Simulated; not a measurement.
# Ho2Nb2O8, a composed functional: a self-consistent calculation at fixed positions

Program: an electronic-structure code (development build), plane waves with its own PAW datasets. The cell matches entry 7707607 of the Crystallography Open Database, at 1.034 times its volume per atom.

## Input

Lengths are in Å, energies in eV and positions fractional. Keys for the starting density, mixing and convergence are left out.

```yaml
crystal:
  lattice:
    - [-2.88494796, 5.54007369, 2.5574207]
    - [2.47680545, -5.54007369, 2.5574207]
    - [2.88494796, 5.54007369, -2.5574207]
  atoms:
    - { symbol: Ho, position: [0.12099, 0.25, 0.37099] }
    - { symbol: Ho, position: [0.87901, 0.75, 0.62901] }
    - { symbol: Nb, position: [0.64372, 0.25, 0.89372] }
    - { symbol: Nb, position: [0.35628, 0.75, 0.10628] }
    - { symbol: O, position: [0.92771, 0.21362, 0.72205] }
    - { symbol: O, position: [0.50843, 0.28638, 0.21409] }
    - { symbol: O, position: [0.07229, 0.78638, 0.27795] }
    - { symbol: O, position: [0.49157, 0.71362, 0.78591] }
    - { symbol: O, position: [0.70762, 0.15534, 0.36802] }
    - { symbol: O, position: [0.21268, 0.34466, 0.05228] }
    - { symbol: O, position: [0.29238, 0.84466, 0.63198] }
    - { symbol: O, position: [0.78732, 0.65534, 0.94772] }
kpoints:
  mp_grid: { grid: [4, 5, 4], shift: [0.0, 0.5, 0.0] }
magnetization:
  spin_polarized: false
scf:
  occupations: { method: fermi_dirac }
  lower_state_search: "off"
hamiltonian:
  pseudopotentials: { kind: paw }
  xc:
    exchange: { pbe: { weight: 1.0, kappa: 0.877, mu: 0.2657 } }
    correlation: lyp
basis:
  ecutwfc: 420
```

## Result

- Free energy: -36490.1215 eV per cell, -3040.8435 eV per atom (its zero depends on the PAW datasets)
- Energy extrapolated to zero smearing: -36489.5617 eV per cell
- Valence electrons: 116
- k-points at the start of the run: 42
- Spin: not polarised

Electrons near each atom are the smooth valence density's integral over a sphere (radii in Å: Ho 1.40, Nb 1.40, O 0.95). The spheres may overlap, only waves up to 11 Å⁻¹ are summed, and the values aren't ionic charges.

| Atom | Electrons |
|---|---|
| Ho 1 | 18.88 |
| Ho 2 | 18.88 |
| Nb 3 | 12.08 |
| Nb 4 | 12.08 |
| O 5 | 5.76 |
| O 6 | 5.76 |
| O 7 | 5.76 |
| O 8 | 5.76 |
| O 9 | 5.77 |
| O 10 | 5.77 |
| O 11 | 5.77 |
| O 12 | 5.77 |

Long-wave Fourier components of the smooth valence density, as its integral over the cell times exp(-iG·r), in electrons:

| h k l | d, Å | Re | Im |
|---|---|---|---|
| 1 -1 1 | 5.540 | -3.89 | 0.00 |
| 0 0 1 | 4.814 | -5.06 | 0.00 |
| 1 -1 0 | 4.814 | 5.06 | 0.00 |
| 0 1 -1 | 4.644 | 11.4 | 0.00 |
| 1 0 0 | 4.644 | 11.4 | 0.00 |
| 0 1 -2 | 3.162 | -42.1 | 0.00 |
| 2 -1 0 | 3.162 | 42.1 | 0.00 |
| 1 -1 2 | 3.038 | -8.48 | 0.00 |
| 2 -2 1 | 3.038 | 8.48 | 0.00 |
| 2 -1 1 | 2.994 | -3.24 | 0.00 |
| 1 -2 2 | 2.994 | -3.24 | 0.00 |
| 1 0 1 | 2.993 | -39.5 | 0.00 |
| 1 -2 1 | 2.993 | 39.5 | 0.00 |
| 2 -2 2 | 2.770 | -15.1 | 0.00 |

This state isn't known to be the ground state.
